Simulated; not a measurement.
# Rb2Tl2, HSE06: a self-consistent calculation at fixed positions

Program: an electronic-structure code (development build), plane waves with its own PAW datasets. The cell is a known structure type with other elements put in, at an estimated volume. It was generated, and needn't be a real material.

## Input

Lengths are in Å, energies in eV and positions fractional. Keys for the starting density, mixing and convergence are left out.

```yaml
crystal:
  lattice:
    - [0.0, 4.248682, 4.248682]
    - [4.248682, 0.0, 4.248682]
    - [4.248682, 4.248682, 0.0]
  atoms:
    - { symbol: Rb, position: [0.125, 0.125, 0.125] }
    - { symbol: Rb, position: [0.875, 0.875, 0.875] }
    - { symbol: Tl, position: [0.375, 0.375, 0.375] }
    - { symbol: Tl, position: [0.625, 0.625, 0.625] }
kpoints:
  mp_grid: { grid: [2, 2, 2], shift: [0, 0, 0] }
magnetization:
  spin_polarized: false
scf:
  occupations: { method: fermi_dirac }
hamiltonian:
  pseudopotentials: { kind: paw }
  xc: hse06
basis:
  ecutwfc: 420
```

## Result

The hybrid ran on the mesh above. Its free energy and density were then corrected to a 4×4×4 mesh, by adding the change that a PBE run showed between the two meshes.

- Free energy: -29434.8278 eV per cell, -7358.7070 eV per atom (its zero depends on the PAW datasets)
- Valence electrons: 44
- k-points at the start of the run: 3
- Spin: not polarised

Electrons near each atom are the smooth valence density's integral over a sphere (radii in Å: Rb 1.40, Tl 1.40). The spheres may overlap, only waves up to 11 Å⁻¹ are summed, and the values aren't ionic charges.

| Atom | Electrons |
|---|---|
| Rb 1 | 7.48 |
| Rb 2 | 7.48 |
| Tl 3 | 11.23 |
| Tl 4 | 11.23 |

Long-wave Fourier components of the smooth valence density, as its integral over the cell times exp(-iG·r), in electrons:

| h k l | d, Å | Re | Im |
|---|---|---|---|
| 0 0 1 | 4.906 | -5.28 | 0.00 |
| 0 1 0 | 4.906 | -5.28 | 0.00 |
| 1 0 0 | 4.906 | -5.28 | 0.00 |
| 1 1 1 | 4.906 | 5.28 | 0.00 |
| 0 1 -1 | 3.004 | 22.1 | 0.00 |
| 1 0 -1 | 3.004 | 22.1 | 0.00 |
| 1 1 2 | 3.004 | -22.1 | 0.00 |
| 1 2 1 | 3.004 | -22.1 | 0.00 |
| 1 -1 0 | 3.004 | 22.1 | 0.00 |
| 2 1 1 | 3.004 | -22.1 | 0.00 |
| 0 1 2 | 2.562 | 3.32 | 0.00 |
| 0 2 1 | 2.562 | 3.32 | 0.00 |
| 1 0 2 | 2.562 | 3.32 | 0.00 |
| 1 1 -1 | 2.562 | -3.32 | 0.00 |

This state isn't known to be the ground state.
